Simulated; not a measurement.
# S8RbBi5, PBE: a self-consistent calculation at fixed positions

Program: an electronic-structure code (development build), plane waves with its own PAW datasets. The cell is a known structure type with other elements put in, then strained and with its atoms displaced. It was generated, and needn't be a real material.

## Input

Lengths are in Å, energies in eV and positions fractional. Keys for the starting density, mixing and convergence are left out.

```yaml
crystal:
  lattice:
    - [0.018314, 3.910396, 0.001969]
    - [9.985384, -1.907889, 0.033247]
    - [2.435671, 0.006907, -9.324035]
  atoms:
    - { symbol: S, position: [0.289726, 0.459574, 0.856298] }
    - { symbol: S, position: [0.726169, 0.529513, 0.140816] }
    - { symbol: Rb, position: [0.50509, 0.977083, 0.562215] }
    - { symbol: S, position: [0.186391, 0.341377, 0.513832] }
    - { symbol: S, position: [0.856248, 0.652235, 0.501508] }
    - { symbol: S, position: [0.020494, 0.166108, 0.170708] }
    - { symbol: S, position: [0.95001, 0.80991, 0.833562] }
    - { symbol: S, position: [0.555328, 0.149991, 0.864405] }
    - { symbol: S, position: [0.420543, 0.838518, 0.187945] }
    - { symbol: Bi, position: [0.305432, 0.584173, 0.301004] }
    - { symbol: Bi, position: [0.719959, 0.433543, 0.652819] }
    - { symbol: Bi, position: [0.39107, 0.669903, 0.012331] }
    - { symbol: Bi, position: [0.638506, 0.324716, 0.022759] }
    - { symbol: Bi, position: [0.010244, 0.989987, 0.001224] }
kpoints:
  mp_grid: { grid: [5, 2, 2], shift: [0.5, 0.0, 0.0] }
magnetization:
  spin_polarized: false
scf:
  occupations: { method: fermi_dirac }
  lower_state_search: "off"
hamiltonian:
  pseudopotentials: { kind: paw }
  xc: pbe
basis:
  ecutwfc: 420
```

## Result

- Free energy: -72466.3034 eV per cell, -5176.1645 eV per atom (its zero depends on the PAW datasets)
- Energy extrapolated to zero smearing: -72466.2822 eV per cell
- Valence electrons: 132
- k-points at the start of the run: 12
- Spin: not polarised

Electrons near each atom are the smooth valence density's integral over a sphere (radii in Å: S 1.32, Rb 1.40, Bi 1.40). The spheres may overlap, only waves up to 11 Å⁻¹ are summed, and the values aren't ionic charges.

| Atom | Electrons |
|---|---|
| S 1 | 5.47 |
| S 2 | 5.78 |
| Rb 3 | 7.43 |
| S 4 | 5.31 |
| S 5 | 5.40 |
| S 6 | 5.32 |
| S 7 | 5.31 |
| S 8 | 5.40 |
| S 9 | 5.40 |
| Bi 10 | 12.92 |
| Bi 11 | 12.93 |
| Bi 12 | 13.06 |
| Bi 13 | 12.92 |
| Bi 14 | 12.77 |

Long-wave Fourier components of the smooth valence density, as its integral over the cell times exp(-iG·r), in electrons:

| h k l | d, Å | Re | Im |
|---|---|---|---|
| 0 1 0 | 9.678 | -21.7 | 3.23 |
| 0 0 1 | 9.332 | 28.5 | -2.25 |
| 0 1 1 | 7.753 | 20.2 | 3.55 |
| 0 1 -1 | 6.011 | -1.13 | -3.72 |
| 0 2 0 | 4.839 | 13.3 | 0.64 |
| 0 2 1 | 4.815 | -27.7 | 0.62 |
| 0 1 2 | 4.685 | 1.82 | -1.05 |
| 0 0 2 | 4.666 | 22.7 | -12.6 |
| 0 2 -1 | 3.915 | 8.46 | -6.72 |
| 0 2 2 | 3.877 | 8.33 | -0.98 |
| 0 1 -2 | 3.845 | 15.0 | -5.36 |
| 1 0 0 | 3.840 | -11.9 | 0.91 |
| 1 -1 0 | 3.826 | -0.64 | -0.41 |
| 1 0 1 | 3.613 | -15.0 | -0.04 |

This state isn't known to be the ground state.
